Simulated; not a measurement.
# CrO6Mg, r2SCAN +U: a self-consistent calculation at fixed positions

Program: an electronic-structure code (development build), plane waves with its own PAW datasets. The cell is a known structure type with other elements put in, at an estimated volume. It was generated, and needn't be a real material.

## Input

Lengths are in Å, energies in eV and positions fractional. Keys for the starting density, mixing and convergence are left out.

```yaml
crystal:
  lattice:
    - [4.79419, 0.0, 0.0]
    - [-2.397095, 4.151895, 0.0]
    - [0.0, -2.767927, 4.125584]
  atoms:
    - { symbol: Cr, position: [0.0, 0.0, 0.0], spin: 3.0 }
    - { symbol: O, position: [0.245, 0.9, 0.76] }
    - { symbol: O, position: [0.86, 0.105, 0.76] }
    - { symbol: O, position: [0.655, 0.515, 0.76] }
    - { symbol: O, position: [0.755, 0.1, 0.24] }
    - { symbol: O, position: [0.14, 0.895, 0.24] }
    - { symbol: O, position: [0.345, 0.485, 0.24] }
    - { symbol: Mg, position: [0.5, 0.0, 0.5] }
kpoints:
  mp_grid: { grid: [5, 5, 4], shift: [0.0, 0.5, 0.5] }
magnetization:
  spin_polarized: true
scf:
  occupations: { method: fermi_dirac, width: 0.0264 }
hamiltonian:
  pseudopotentials: { kind: paw }
  xc: r2scan
  hubbard:
    projectors: all-electron-ortho-atomic
    sites:
      - { species: Cr, l: d, u_eff: 3.18 }
      - { species: O, l: p, u_eff: 4.93 }
    v: [{ species: [Cr, O], l: [d, p], v: 0.5, r_cut: 2.093 }]
basis:
  ecutwfc: 500
```

## Result

- Free energy: -8699.3223 eV per cell, -1087.4153 eV per atom (its zero depends on the PAW datasets)
- Energy extrapolated to zero smearing: -8699.3223 eV per cell
- Valence electrons: 60
- k-points at the start of the run: 50 (the crystal's symmetry wasn't imposed)
- Spin: collinear
- Total spin moment of the cell: about -4.0 μB

Electrons near each atom are the smooth valence density's integral over a sphere (radii in Å: Cr 1.40, O 0.95, Mg 1.40). The spheres may overlap, only waves up to 11 Å⁻¹ are summed, and the values aren't ionic charges. The spin moments are the program's own, from other spheres that don't overlap.

| Atom | Electrons | Spin moment, μB |
|---|---|---|
| Cr 1 | 16.91 | 1.43 |
| O 2 | 5.61 | -0.78 |
| O 3 | 5.61 | -0.78 |
| O 4 | 5.64 | -0.73 |
| O 5 | 5.61 | -0.78 |
| O 6 | 5.61 | -0.77 |
| O 7 | 5.63 | -0.73 |
| Mg 8 | 11.69 | 0.00 |

Long-wave Fourier components of the smooth valence density, as its integral over the cell times exp(-iG·r), in electrons:

| h k l | d, Å | Re | Im |
|---|---|---|---|
| 0 0 1 | 4.126 | 4.57 | -0.01 |
| 0 1 -1 | 3.936 | 3.63 | 0.04 |
| 1 0 0 | 3.936 | 3.60 | 0.00 |
| 1 -1 0 | 3.936 | 3.71 | 0.00 |
| 0 1 0 | 3.448 | 23.3 | -0.01 |
| 1 0 -1 | 3.448 | 23.1 | -0.07 |
| 1 -1 1 | 3.448 | 23.2 | 0.08 |
| 1 0 1 | 2.481 | 10.2 | -0.04 |
| 1 -1 -1 | 2.481 | 10.2 | 0.10 |
| 0 1 -2 | 2.481 | 10.4 | 0.02 |
| 1 1 -1 | 2.397 | 4.39 | 0.02 |
| 1 -2 1 | 2.397 | 4.31 | -0.09 |
| 2 -1 0 | 2.397 | 4.62 | -0.06 |
| 0 1 1 | 2.126 | 0.75 | 0.02 |

This state isn't known to be the ground state.
